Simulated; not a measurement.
# SCH3, r2SCAN: a self-consistent calculation at fixed positions

Program: an electronic-structure code (development build), plane waves with its own PAW datasets. The system is an isolated atom, molecule or cluster in a periodic box.

## Input

Lengths are in Å, energies in eV and positions fractional. Keys for the starting density, mixing and convergence are left out.

```yaml
crystal:
  lattice:
    - [11.315455, 0.0, 0.0]
    - [0.0, 11.18703, 0.0]
    - [0.0, 0.0, 10.873012]
  atoms:
    - { symbol: S, position: [0.487061292, 0.603679855, 0.533856023] }
    - { symbol: C, position: [0.415551131, 0.461680369, 0.514240361], spin: 1.0 }
    - { symbol: H, position: [0.584448869, 0.581383109, 0.463756226] }
    - { symbol: H, position: [0.430812039, 0.429013366, 0.422490152] }
    - { symbol: H, position: [0.454967026, 0.396320145, 0.577509848] }
kpoints:
  mp_grid: { grid: [1, 1, 1], shift: [0.0, 0.0, 0.0] }
magnetization:
  spin_polarized: true
scf:
  occupations: { method: fermi_dirac }
hamiltonian:
  pseudopotentials: { kind: paw }
  xc: r2scan
basis:
  ecutwfc: 500
```

## Result

- Free energy: -1203.4465 eV per cell, -240.6893 eV per atom (its zero depends on the PAW datasets)
- Energy extrapolated to zero smearing: -1203.4465 eV per cell
- Valence electrons: 13
- k-points at the start of the run: 1
- Spin: collinear
- Total spin moment of the cell: about 1.0 μB

Electrons near each atom are the smooth valence density's integral over a sphere (radii in Å: S 1.32, C 1.06, H 0.66). The spheres may overlap, only waves up to 11 Å⁻¹ are summed, and the values aren't ionic charges. The spin moments are the program's own, from other spheres that don't overlap.

| Atom | Electrons | Spin moment, μB |
|---|---|---|
| S 1 | 5.65 | 0.01 |
| C 2 | 4.12 | 0.17 |
| H 3 | 0.74 | 0.03 |
| H 4 | 0.90 | -0.01 |
| H 5 | 0.86 | 0.01 |

Long-wave Fourier components of the smooth valence density, as its integral over the cell times exp(-iG·r), in electrons:

| h k l | d, Å | Re | Im |
|---|---|---|---|
| 1 0 0 | 11.316 | -11.6 | -2.66 |
| 0 1 0 | 11.187 | -10.7 | 2.08 |
| 0 0 1 | 10.873 | -11.9 | 1.38 |
| 1 1 0 | 7.955 | 8.76 | 0.29 |
| 1 -1 0 | 7.955 | 10.2 | 4.40 |
| 1 0 1 | 7.840 | 10.9 | 1.18 |
| 1 0 -1 | 7.840 | 10.4 | 3.77 |
| 0 1 1 | 7.797 | 9.39 | -2.96 |
| 0 1 -1 | 7.797 | 10.3 | -0.86 |
| 1 1 1 | 6.420 | -7.84 | 0.71 |
| 1 1 -1 | 6.420 | -8.27 | -1.31 |
| 1 -1 1 | 6.420 | -9.97 | -3.11 |
| 1 -1 -1 | 6.420 | -8.71 | -5.01 |
| 2 0 0 | 5.658 | 8.08 | 4.18 |

This state isn't known to be the ground state.
